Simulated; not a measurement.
# CSe, r2SCAN: a self-consistent calculation at fixed positions

Program: an electronic-structure code (development build), plane waves with its own PAW datasets. The cell is a known structure type with other elements put in, at an estimated volume. It was generated, and needn't be a real material.

## Input

Lengths are in Å, energies in eV and positions fractional. Keys for the starting density, mixing and convergence are left out.

```yaml
crystal:
  lattice:
    - [3.175243, 0.0, 0.0]
    - [0.0, 3.175243, 0.0]
    - [0.0, 0.0, 3.175243]
  atoms:
    - { symbol: C, position: [0.0, 0.0, 0.0] }
    - { symbol: Se, position: [0.5, 0.5, 0.5] }
kpoints:
  mp_grid: { grid: [6, 6, 6], shift: [0.0, 0.0, 0.0] }
magnetization:
  spin_polarized: false
scf:
  occupations: { method: fermi_dirac }
  lower_state_search: "off"
hamiltonian:
  pseudopotentials: { kind: paw }
  xc: r2scan
basis:
  ecutwfc: 500
```

## Result

- Free energy: -5723.6981 eV per cell, -2861.8491 eV per atom (its zero depends on the PAW datasets)
- Energy extrapolated to zero smearing: -5723.6783 eV per cell
- Valence electrons: 20
- k-points at the start of the run: 20
- Spin: not polarised

Electrons near each atom are the smooth valence density's integral over a sphere (radii in Å: C 1.06, Se 1.40). The spheres may overlap, only waves up to 11 Å⁻¹ are summed, and the values aren't ionic charges.

| Atom | Electrons |
|---|---|
| C 1 | 3.01 |
| Se 2 | 14.66 |

Long-wave Fourier components of the smooth valence density, as its integral over the cell times exp(-iG·r), in electrons:

| h k l | d, Å | Re | Im |
|---|---|---|---|
| 0 0 1 | 3.175 | -8.86 | 0.00 |
| 0 1 0 | 3.175 | -8.86 | 0.00 |
| 1 0 0 | 3.175 | -8.86 | 0.00 |
| 0 1 1 | 2.245 | 9.97 | 0.00 |
| 0 1 -1 | 2.245 | 9.97 | 0.00 |
| 1 0 1 | 2.245 | 9.97 | 0.00 |
| 1 0 -1 | 2.245 | 9.97 | 0.00 |
| 1 1 0 | 2.245 | 9.97 | 0.00 |
| 1 -1 0 | 2.245 | 9.97 | 0.00 |
| 1 1 1 | 1.833 | -6.33 | 0.00 |
| 1 1 -1 | 1.833 | -6.33 | 0.00 |
| 1 -1 1 | 1.833 | -6.33 | 0.00 |
| 1 -1 -1 | 1.833 | -6.33 | 0.00 |
| 0 0 2 | 1.588 | 6.51 | 0.00 |

This state isn't known to be the ground state.
